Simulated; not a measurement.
# Cm4Bi4, PBE: a self-consistent calculation at fixed positions

Program: an electronic-structure code (development build), plane waves with its own PAW datasets. The cell is a crystal's, with a point defect. It was generated, and needn't be a real material.

## Input

Lengths are in Å, energies in eV and positions fractional. Keys for the starting density, mixing and convergence are left out.

```yaml
crystal:
  lattice:
    - [-6.169539, 0.060993, 0.181014]
    - [-0.181014, -0.047956, 6.067324]
    - [2.933269, 6.33401, 2.895199]
  atoms:
    - { symbol: Cm, position: [0.972904, 0.012031, 0.994567] }
    - { symbol: Bi, position: [0.50835, 0.538465, 0.067027] }
    - { symbol: Bi, position: [0.742817, 0.811311, 0.487326] }
    - { symbol: Bi, position: [0.266144, 0.252645, 0.52453] }
    - { symbol: Bi, position: [0.699112, 0.244611, 0.455078] }
    - { symbol: Cm, position: [0.279403, 0.70172, 0.479079] }
    - { symbol: Cm, position: [0.016663, 0.502114, 0.004147] }
    - { symbol: Cm, position: [0.528316, 0.997492, 0.959447] }
kpoints:
  mp_grid: { grid: [3, 3, 3], shift: [0.5, 0.0, 0.0] }
magnetization:
  spin_polarized: false
scf:
  occupations: { method: fermi_dirac }
  lower_state_search: "off"
hamiltonian:
  pseudopotentials: { kind: paw }
  xc: pbe
basis:
  ecutwfc: 420
```

## Result

- Free energy: -114342.9115 eV per cell, -14292.8639 eV per atom (its zero depends on the PAW datasets)
- Energy extrapolated to zero smearing: -114341.9115 eV per cell
- Valence electrons: 132
- k-points at the start of the run: 14
- Spin: not polarised

Electrons near each atom are the smooth valence density's integral over a sphere (radii in Å: Cm 1.40, Bi 1.40). The spheres may overlap, only waves up to 11 Å⁻¹ are summed, and the values aren't ionic charges.

| Atom | Electrons |
|---|---|
| Cm 1 | 15.77 |
| Bi 2 | 13.24 |
| Bi 3 | 13.12 |
| Bi 4 | 13.19 |
| Bi 5 | 13.15 |
| Cm 6 | 15.64 |
| Cm 7 | 15.59 |
| Cm 8 | 15.83 |

Long-wave Fourier components of the smooth valence density, as its integral over the cell times exp(-iG·r), in electrons:

| h k l | d, Å | Re | Im |
|---|---|---|---|
| 0 0 1 | 6.387 | 4.42 | -5.86 |
| 1 0 0 | 5.593 | -5.88 | 1.41 |
| 0 1 0 | 5.509 | 3.20 | 3.23 |
| 1 0 -1 | 5.506 | 8.33 | 4.42 |
| 0 1 1 | 5.440 | 5.34 | 10.0 |
| 1 1 0 | 4.454 | -0.55 | 12.1 |
| 1 -1 -1 | 4.197 | -2.72 | 3.46 |
| 1 1 1 | 3.658 | -4.58 | -17.6 |
| 1 1 -1 | 3.649 | -3.67 | 3.67 |
| 1 -1 0 | 3.548 | -3.16 | 13.6 |
| 1 0 1 | 3.536 | 11.9 | 7.61 |
| 0 1 -1 | 3.511 | 0.43 | -6.80 |
| 1 0 -2 | 3.470 | 7.41 | 0.21 |
| 1 -1 -2 | 3.468 | -2.79 | 32.1 |

This state isn't known to be the ground state.
